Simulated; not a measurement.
# U2Se2O2, PBE: a self-consistent calculation at fixed positions

Program: an electronic-structure code (development build), plane waves with its own PAW datasets. The cell matches entry 1563684 of the Crystallography Open Database, at 1.049 times its volume per atom.

## Input

Lengths are in Å, energies in eV and positions fractional. Keys for the starting density, mixing and convergence are left out.

```yaml
crystal:
  lattice:
    - [3.955871, 0.0, 0.0]
    - [0.0, 3.955871, 0.0]
    - [0.0, 0.0, 7.082589]
  atoms:
    - { symbol: U, position: [0.25, 0.25, 0.18984] }
    - { symbol: U, position: [0.75, 0.75, 0.81016] }
    - { symbol: Se, position: [0.25, 0.25, 0.6327] }
    - { symbol: Se, position: [0.75, 0.75, 0.3673] }
    - { symbol: O, position: [0.75, 0.25, 0.0] }
    - { symbol: O, position: [0.25, 0.75, 0.0] }
kpoints:
  mp_grid: { grid: [5, 5, 3], shift: [0.5, 0.5, 0.5] }
magnetization:
  spin_polarized: false
scf:
  occupations: { method: fermi_dirac }
  lower_state_search: "off"
hamiltonian:
  pseudopotentials: { kind: paw }
  xc: pbe
basis:
  ecutwfc: 420
```

## Result

- Free energy: -40262.1398 eV per cell, -6710.3566 eV per atom (its zero depends on the PAW datasets)
- Energy extrapolated to zero smearing: -40261.8063 eV per cell
- Valence electrons: 72
- k-points at the start of the run: 12
- Spin: not polarised

Electrons near each atom are the smooth valence density's integral over a sphere (radii in Å: U 1.40, Se 1.40, O 0.95). The spheres may overlap, only waves up to 11 Å⁻¹ are summed, and the values aren't ionic charges.

| Atom | Electrons |
|---|---|
| U 1 | 10.82 |
| U 2 | 10.82 |
| Se 3 | 15.06 |
| Se 4 | 15.06 |
| O 5 | 5.69 |
| O 6 | 5.69 |

Long-wave Fourier components of the smooth valence density, as the integral over the cell of the density times exp(-iG·r), in electrons:

| h k l | d, Å | Re | Im |
|---|---|---|---|
| 0 0 1 | 7.083 | -0.04 | 0.00 |
| 0 0 2 | 3.541 | -2.75 | 0.00 |
| 0 1 1 | 3.454 | 5.14 | 0.00 |
| 0 1 -1 | 3.454 | -5.14 | 0.00 |
| 1 0 1 | 3.454 | 5.14 | 0.00 |
| 1 0 -1 | 3.454 | -5.14 | 0.00 |
| 1 1 0 | 2.797 | -21.8 | 0.00 |
| 1 -1 0 | 2.797 | 21.8 | 0.00 |
| 0 1 2 | 2.639 | -25.8 | 0.00 |
| 0 1 -2 | 2.639 | 25.8 | 0.00 |
| 1 0 2 | 2.639 | -25.8 | 0.00 |
| 1 0 -2 | 2.639 | 25.8 | 0.00 |
| 1 1 1 | 2.602 | 18.2 | 0.00 |
| 1 1 -1 | 2.602 | 18.2 | 0.00 |

This state isn't known to be the ground state.
